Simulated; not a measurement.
# Li2Er2O4, a composed functional: a self-consistent calculation at fixed positions

Program: an electronic-structure code (development build), plane waves with its own PAW datasets. The cell is strained, with displaced atoms. It was generated, and needn't be a real material.

## Input

Lengths are in Å, energies in eV and positions fractional. Keys for the starting density, mixing and convergence are left out.

```yaml
crystal:
  lattice:
    - [-0.008157, 4.502828, -0.05447]
    - [4.384813, -0.008157, -0.077395]
    - [2.27763, 2.310185, -5.129573]
  atoms:
    - { symbol: Li, position: [0.503313, 0.504461, 0.999121] }
    - { symbol: Li, position: [0.238525, 0.760385, 0.502137] }
    - { symbol: Er, position: [0.997066, 0.999966, 0.001512] }
    - { symbol: Er, position: [0.752971, 0.252551, 0.500065] }
    - { symbol: O, position: [0.218989, 0.226473, 0.552151] }
    - { symbol: O, position: [0.975052, 0.473808, 0.050122] }
    - { symbol: O, position: [0.517674, 0.030301, 0.950924] }
    - { symbol: O, position: [0.76599, 0.769611, 0.448439] }
kpoints:
  mp_grid: { grid: [5, 5, 4], shift: [0.0, 0.5, 0.5] }
magnetization:
  spin_polarized: false
scf:
  occupations: { method: fermi_dirac }
  lower_state_search: "off"
hamiltonian:
  pseudopotentials: { kind: paw }
  xc: { exchange: rpw86, correlation: lda }
basis:
  ecutwfc: 420
```

## Result

- Free energy: -27218.7981 eV per cell, -3402.3498 eV per atom (its zero depends on the PAW datasets)
- Energy extrapolated to zero smearing: -27218.3320 eV per cell
- Valence electrons: 74
- k-points at the start of the run: 50
- Spin: not polarised

Electrons near each atom are the smooth valence density's integral over a sphere (radii in Å: Li 1.40, Er 1.40, O 0.95). The spheres may overlap, only waves up to 11 Å⁻¹ are summed, and the values aren't ionic charges.

| Atom | Electrons |
|---|---|
| Li 1 | 2.77 |
| Li 2 | 2.77 |
| Er 3 | 20.24 |
| Er 4 | 20.23 |
| O 5 | 5.72 |
| O 6 | 5.74 |
| O 7 | 5.72 |
| O 8 | 5.74 |

Long-wave Fourier components of the smooth valence density, as its integral over the cell times exp(-iG·r), in electrons:

| h k l | d, Å | Re | Im |
|---|---|---|---|
| 0 0 1 | 5.060 | 0.05 | -0.14 |
| 1 0 1 | 4.151 | 16.5 | -16.6 |
| 1 0 0 | 4.076 | 16.9 | 16.7 |
| 0 1 1 | 4.075 | 17.1 | 16.2 |
| 0 1 0 | 3.971 | 16.0 | -16.5 |
| 1 -1 0 | 3.147 | 0.02 | 0.06 |
| 1 1 1 | 3.134 | -0.02 | 1.08 |
| 1 0 2 | 2.732 | 8.09 | 7.61 |
| 0 1 2 | 2.720 | 7.57 | -8.36 |
| 1 1 2 | 2.716 | 14.5 | -1.06 |
| 1 -1 -1 | 2.682 | 14.2 | -0.01 |
| 1 0 -1 | 2.668 | 7.26 | -7.75 |
| 1 -1 1 | 2.663 | 14.3 | -0.21 |
| 0 1 -1 | 2.629 | 7.83 | 7.69 |

This state isn't known to be the ground state.
